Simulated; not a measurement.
# Hg, PBE: a self-consistent calculation at fixed positions

Program: an electronic-structure code (development build), plane waves with its own PAW datasets. The system is an isolated atom, molecule or cluster in a periodic box.

## Input

Lengths are in Å, energies in eV and positions fractional. Keys for the starting density, mixing and convergence are left out.

```yaml
crystal:
  lattice:
    - [6.895138, 0.0, 0.0]
    - [0.0, 7.637765, 0.0]
    - [0.0, 0.0, 5.348859]
  atoms:
    - { symbol: Hg, position: [0.432513, 0.082994, 0.992505] }
kpoints:
  mp_grid: { grid: [1, 1, 1], shift: [0.0, 0.0, 0.0] }
magnetization:
  spin_polarized: false
scf:
  occupations: { method: fermi_dirac }
  lower_state_search: "off"
hamiltonian:
  pseudopotentials: { kind: paw }
  xc: pbe
basis:
  ecutwfc: 420
```

## Result

- Free energy: -13813.5241 eV per cell, -13813.5241 eV per atom (its zero depends on the PAW datasets)
- Energy extrapolated to zero smearing: -13813.5241 eV per cell
- Valence electrons: 20
- k-points at the start of the run: 1
- Spin: not polarised

Electrons near each atom are the smooth valence density's integral over a sphere (radii in Å: Hg 1.40). The spheres may overlap, only waves up to 11 Å⁻¹ are summed, and the values aren't ionic charges.

| Atom | Electrons |
|---|---|
| Hg 1 | 18.44 |

Long-wave Fourier components of the smooth valence density, as its integral over the cell times exp(-iG·r), in electrons:

| h k l | d, Å | Re | Im |
|---|---|---|---|
| 0 1 0 | 7.638 | 16.0 | -9.19 |
| 1 0 0 | 6.895 | -16.5 | -7.45 |
| 0 0 1 | 5.349 | 17.0 | 0.80 |
| 1 1 0 | 5.118 | -16.7 | 1.63 |
| 1 -1 0 | 5.118 | -9.83 | -13.6 |
| 0 1 1 | 4.381 | 14.1 | -7.22 |
| 0 1 -1 | 4.381 | 13.3 | -8.51 |
| 1 0 1 | 4.226 | -13.9 | -7.05 |
| 1 0 -1 | 4.226 | -14.5 | -5.72 |
| 0 2 0 | 3.819 | 7.46 | -12.8 |
| 1 1 1 | 3.698 | -14.5 | 0.73 |
| 1 1 -1 | 3.698 | -14.4 | 2.09 |
| 1 -1 1 | 3.698 | -7.93 | -12.1 |
| 1 -1 -1 | 3.698 | -9.04 | -11.4 |

This state isn't known to be the ground state.
